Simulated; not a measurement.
# ICsCl2, PBE0 with spin-orbit coupling: a self-consistent calculation at fixed positions

Program: an electronic-structure code (development build), plane waves with its own PAW datasets. The cell is strained, with displaced atoms. It was generated, and needn't be a real material.

## Input

Lengths are in Å, energies in eV and positions fractional. Keys for the starting density, mixing and convergence are left out.

```yaml
crystal:
  lattice:
    - [5.659793, -0.006868, -0.001755]
    - [1.866964, 5.150192, 0.012587]
    - [1.870229, 1.291844, 5.110259]
  atoms:
    - { symbol: I, position: [0.467199, 0.489617, 0.52472] }
    - { symbol: Cs, position: [0.983847, 0.006815, 0.002773] }
    - { symbol: Cl, position: [0.296867, 0.328602, 0.296499] }
    - { symbol: Cl, position: [0.693464, 0.666922, 0.716963] }
kpoints:
  mp_grid: { grid: [2, 2, 2], shift: [0, 0, 0] }
magnetization:
  noncollinear: true
  spin_orbit: true
scf:
  occupations: { method: fermi_dirac }
hamiltonian:
  pseudopotentials: { kind: paw_fr }
  xc: pbe0
basis:
  ecutwfc: 420
```

## Result

The hybrid ran on the mesh above. Its free energy and density were then corrected to a 4×4×4 mesh, by adding the change that a PBE run showed between the two meshes.

- Free energy: -15352.4200 eV per cell, -3838.1050 eV per atom (its zero depends on the PAW datasets)
- Valence electrons: 40
- k-points at the start of the run: 8
- Spin: spinor wavefunctions, with every site's spin moment under 0.01 μB

Electrons near each atom are the smooth valence density's integral over a sphere (radii in Å: I 1.40, Cs 1.40, Cl 1.28). The spheres may overlap, only waves up to 11 Å⁻¹ are summed, and the values aren't ionic charges.

| Atom | Electrons |
|---|---|
| I 1 | 15.11 |
| Cs 2 | 6.68 |
| Cl 3 | 6.29 |
| Cl 4 | 6.24 |

Long-wave Fourier components of the smooth valence density, as its integral over the cell times exp(-iG·r), in electrons:

| h k l | d, Å | Re | Im |
|---|---|---|---|
| 1 0 0 | 5.156 | -11.3 | -2.29 |
| 0 0 1 | 5.107 | -10.6 | 2.19 |
| 0 1 0 | 4.992 | -13.3 | -1.17 |
| 1 0 1 | 4.186 | 9.13 | 1.14 |
| 1 1 1 | 4.161 | 1.05 | -1.26 |
| 1 1 0 | 4.160 | 10.3 | 3.33 |
| 0 1 1 | 4.116 | 10.1 | -1.23 |
| 1 0 -1 | 3.247 | 21.1 | 4.72 |
| 1 -1 0 | 3.199 | 21.2 | 2.07 |
| 0 1 -1 | 3.196 | 20.9 | 2.63 |
| 2 1 1 | 2.755 | 12.5 | 3.40 |
| 1 1 2 | 2.728 | 13.3 | -0.42 |
| 1 1 -1 | 2.727 | -9.12 | -3.84 |
| 1 -1 -1 | 2.717 | -8.78 | -2.39 |

This state isn't known to be the ground state.
